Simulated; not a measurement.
# B2Co3Hf, r2SCAN with spin-orbit coupling: a self-consistent calculation at fixed positions

Program: an electronic-structure code (development build), plane waves with its own PAW datasets. The cell is strained, with displaced atoms. It was generated, and needn't be a real material.

## Input

Lengths are in Å, energies in eV and positions fractional. Keys for the starting density, mixing and convergence are left out.

```yaml
crystal:
  lattice:
    - [2.426584, 4.002358, 0.102277]
    - [-2.538178, 4.066787, 0.128796]
    - [-0.016635, 0.083685, 3.120614]
  atoms:
    - { symbol: B, position: [0.332154, 0.328726, 0.009321] }
    - { symbol: B, position: [0.688014, 0.672656, 0.01357] }
    - { symbol: Co, position: [0.456665, 0.477515, 0.472598] }
    - { symbol: Co, position: [0.462471, 0.008357, 0.499883] }
    - { symbol: Co, position: [0.021711, 0.512463, 0.473903] }
    - { symbol: Hf, position: [0.014949, 0.001424, 0.004582] }
kpoints:
  mp_grid: { grid: [4, 4, 6], shift: [0.0, 0.5, 0.0] }
magnetization:
  noncollinear: true
  spin_orbit: true
scf:
  occupations: { method: fermi_dirac, width: 0.045 }
hamiltonian:
  pseudopotentials: { kind: paw_fr }
  xc: r2scan
basis:
  ecutwfc: 500
```

## Result

- Free energy: -31411.9259 eV per cell, -5235.3210 eV per atom (its zero depends on the PAW datasets)
- Energy extrapolated to zero smearing: -31411.9156 eV per cell
- Valence electrons: 83
- k-points at the start of the run: 48
- Spin: spinor wavefunctions, with every site's spin moment under 0.01 μB

Electrons near each atom are the smooth valence density's integral over a sphere (radii in Å: B 1.15, Co 1.39, Hf 1.40). The spheres may overlap, only waves up to 11 Å⁻¹ are summed, and the values aren't ionic charges.

| Atom | Electrons |
|---|---|
| B 1 | 3.42 |
| B 2 | 2.86 |
| Co 3 | 18.04 |
| Co 4 | 17.59 |
| Co 5 | 17.99 |
| Hf 6 | 23.98 |

Long-wave Fourier components of the smooth valence density, as its integral over the cell times exp(-iG·r), in electrons:

| h k l | d, Å | Re | Im |
|---|---|---|---|
| 0 1 0 | 4.277 | 4.57 | -1.87 |
| 1 0 0 | 4.177 | 5.20 | -11.1 |
| 1 1 0 | 4.029 | 3.08 | 4.26 |
| 0 0 1 | 3.117 | -17.7 | -5.11 |
| 0 1 1 | 2.565 | 25.4 | 4.67 |
| 1 1 1 | 2.534 | 27.1 | -6.64 |
| 1 0 1 | 2.523 | 24.3 | 5.51 |
| 1 -1 0 | 2.482 | 5.93 | -2.54 |
| 0 1 -1 | 2.475 | 25.0 | -2.28 |
| 1 0 -1 | 2.474 | 25.5 | 6.11 |
| 1 1 -1 | 2.402 | 23.9 | -5.81 |
| 1 2 0 | 2.389 | 6.39 | -12.3 |
| 2 1 0 | 2.337 | 6.84 | -1.80 |
| 0 2 0 | 2.138 | 42.1 | 0.05 |

This state isn't known to be the ground state.
